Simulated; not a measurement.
# O8Be6Hg2, PBE: a self-consistent calculation at fixed positions

Program: an electronic-structure code (development build), plane waves with its own PAW datasets. The cell is a known structure type with other elements put in, at an estimated volume. It was generated, and needn't be a real material.

## Input

Lengths are in Å, energies in eV and positions fractional. Keys for the starting density, mixing and convergence are left out.

```yaml
crystal:
  lattice:
    - [4.535983, 0.0, 0.0]
    - [-2.267992, 3.928277, 0.0]
    - [0.0, 0.0, 8.813196]
  atoms:
    - { symbol: O, position: [0.66667, 0.33333, 0.25] }
    - { symbol: O, position: [0.33333, 0.66667, 0.75] }
    - { symbol: Be, position: [0.0, 0.0, 0.0] }
    - { symbol: Be, position: [0.0, 0.0, 0.5] }
    - { symbol: O, position: [0.66629, 0.0, 0.0] }
    - { symbol: O, position: [0.33371, 0.33371, 0.5] }
    - { symbol: O, position: [0.0, 0.66629, 0.0] }
    - { symbol: O, position: [0.66629, 0.0, 0.5] }
    - { symbol: O, position: [0.33371, 0.33371, 0.0] }
    - { symbol: O, position: [0.0, 0.66629, 0.5] }
    - { symbol: Hg, position: [0.33333, 0.66667, 0.25] }
    - { symbol: Hg, position: [0.66667, 0.33333, 0.75] }
    - { symbol: Be, position: [0.33333, 0.66667, 0.57075] }
    - { symbol: Be, position: [0.33334, 0.66667, 0.92925] }
    - { symbol: Be, position: [0.66667, 0.33333, 0.07075] }
    - { symbol: Be, position: [0.66667, 0.33334, 0.42925] }
kpoints:
  mp_grid: { grid: [5, 5, 2], shift: [0.0, 0.0, 0.5] }
magnetization:
  spin_polarized: false
scf:
  occupations: { method: fermi_dirac }
  lower_state_search: "off"
hamiltonian:
  pseudopotentials: { kind: paw }
  xc: pbe
basis:
  ecutwfc: 420
```

## Result

- Free energy: -32734.1538 eV per cell, -2045.8846 eV per atom (its zero depends on the PAW datasets)
- Energy extrapolated to zero smearing: -32734.1339 eV per cell
- Valence electrons: 100
- k-points at the start of the run: 5
- Spin: not polarised

Electrons near each atom are the smooth valence density's integral over a sphere (radii in Å: O 0.95, Be 1.31, Hg 1.40). The spheres may overlap, only waves up to 11 Å⁻¹ are summed, and the values aren't ionic charges.

| Atom | Electrons |
|---|---|
| O 1 | 5.71 |
| O 2 | 5.71 |
| Be 3 | 5.17 |
| Be 4 | 5.17 |
| O 5 | 5.87 |
| O 6 | 5.87 |
| O 7 | 5.87 |
| O 8 | 5.87 |
| O 9 | 5.87 |
| O 10 | 5.87 |
| Hg 11 | 18.29 |
| Hg 12 | 18.29 |
| Be 13 | 4.78 |
| Be 14 | 4.78 |
| Be 15 | 4.78 |
| Be 16 | 4.78 |

Long-wave Fourier components of the smooth valence density, as its integral over the cell times exp(-iG·r), in electrons:

| h k l | d, Å | Re | Im |
|---|---|---|---|
| 0 0 2 | 4.407 | -5.16 | 0.00 |
| 0 1 0 | 3.928 | -20.2 | 0.00 |
| 1 0 0 | 3.928 | -20.2 | 0.00 |
| 1 -1 0 | 3.928 | -20.2 | 0.00 |
| 0 1 1 | 3.588 | 14.7 | 0.00 |
| 0 1 -1 | 3.588 | -14.7 | 0.00 |
| 1 0 1 | 3.588 | -14.7 | 0.00 |
| 1 0 -1 | 3.588 | 14.7 | 0.00 |
| 1 -1 1 | 3.588 | 14.7 | 0.00 |
| 1 -1 -1 | 3.588 | -14.7 | 0.00 |
| 0 1 2 | 2.932 | 17.1 | 0.00 |
| 0 1 -2 | 2.932 | 17.1 | 0.00 |
| 1 0 2 | 2.932 | 17.1 | 0.00 |
| 1 0 -2 | 2.932 | 17.1 | 0.00 |

This state isn't known to be the ground state.
